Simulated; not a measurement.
# Ba2Hg2Ge2Se8, a composed functional: a self-consistent calculation at fixed positions

Program: an electronic-structure code (development build), plane waves with its own PAW datasets. The cell is strained, with displaced atoms. It was generated, and needn't be a real material.

## Input

Lengths are in Å, energies in eV and positions fractional. Keys for the starting density, mixing and convergence are left out.

```yaml
crystal:
  lattice:
    - [-10.892239, -0.216601, 0.048101]
    - [-0.120449, -5.530519, 3.526219]
    - [0.09188, 5.207951, 2.993826]
  atoms:
    - { symbol: Ba, position: [0.994298, 0.018242, 0.021791] }
    - { symbol: Ba, position: [0.501855, 0.00433, 0.963355] }
    - { symbol: Hg, position: [0.751967, 0.620354, 0.272936] }
    - { symbol: Hg, position: [0.256816, 0.253766, 0.55242] }
    - { symbol: Ge, position: [0.762052, 0.246018, 0.649547] }
    - { symbol: Ge, position: [0.255283, 0.681619, 0.243748] }
    - { symbol: Se, position: [0.427686, 0.919114, 0.466285] }
    - { symbol: Se, position: [0.57449, 0.465802, 0.915005] }
    - { symbol: Se, position: [0.080483, 0.907644, 0.462888] }
    - { symbol: Se, position: [0.928258, 0.439557, 0.900347] }
    - { symbol: Se, position: [0.735545, 0.905236, 0.695175] }
    - { symbol: Se, position: [0.249039, 0.713886, 0.893299] }
    - { symbol: Se, position: [0.746293, 0.17337, 0.297724] }
    - { symbol: Se, position: [0.25085, 0.296065, 0.177572] }
kpoints:
  mp_grid: { grid: [2, 3, 4], shift: [0.5, 0.0, 0.5] }
magnetization:
  spin_polarized: false
scf:
  occupations: { method: fermi_dirac, width: 0.0573 }
  lower_state_search: "off"
hamiltonian:
  pseudopotentials: { kind: paw }
  xc: { exchange: r2scan, correlation: pbe }
basis:
  ecutwfc: 500
```

## Result

- Free energy: -92016.2362 eV per cell, -6572.5883 eV per atom (its zero depends on the PAW datasets)
- Energy extrapolated to zero smearing: -92016.2362 eV per cell
- Valence electrons: 216
- k-points at the start of the run: 12
- Spin: not polarised

Electrons near each atom are the smooth valence density's integral over a sphere (radii in Å: Ba 1.40, Hg 1.40, Ge 1.40, Se 1.40). The spheres may overlap, only waves up to 11 Å⁻¹ are summed, and the values aren't ionic charges.

| Atom | Electrons |
|---|---|
| Ba 1 | 7.39 |
| Ba 2 | 7.42 |
| Hg 3 | 18.61 |
| Hg 4 | 18.61 |
| Ge 5 | 13.66 |
| Ge 6 | 13.20 |
| Se 7 | 15.16 |
| Se 8 | 15.06 |
| Se 9 | 15.12 |
| Se 10 | 15.10 |
| Se 11 | 15.33 |
| Se 12 | 15.23 |
| Se 13 | 15.63 |
| Se 14 | 15.26 |

Long-wave Fourier components of the smooth valence density, as its integral over the cell times exp(-iG·r), in electrons:

| h k l | d, Å | Re | Im |
|---|---|---|---|
| 1 0 0 | 10.886 | -2.05 | -0.22 |
| 0 1 0 | 5.812 | 4.75 | -5.45 |
| 2 0 0 | 5.443 | -67.1 | 0.43 |
| 0 1 -1 | 5.346 | -46.5 | 1.43 |
| 0 0 1 | 5.324 | -7.45 | -7.77 |
| 1 1 0 | 5.184 | 8.15 | -6.65 |
| 1 -1 0 | 5.071 | -10.9 | -1.39 |
| 1 1 -1 | 4.875 | 16.7 | -4.17 |
| 1 0 -1 | 4.810 | 13.0 | 4.71 |
| 1 0 1 | 4.755 | -11.9 | 1.65 |
| 1 -1 1 | 4.726 | -17.4 | -6.71 |
| 2 1 0 | 4.026 | 19.7 | 9.94 |
| 2 -1 0 | 3.921 | 8.05 | -13.8 |
| 2 1 -1 | 3.891 | -16.5 | -7.83 |

This state isn't known to be the ground state.
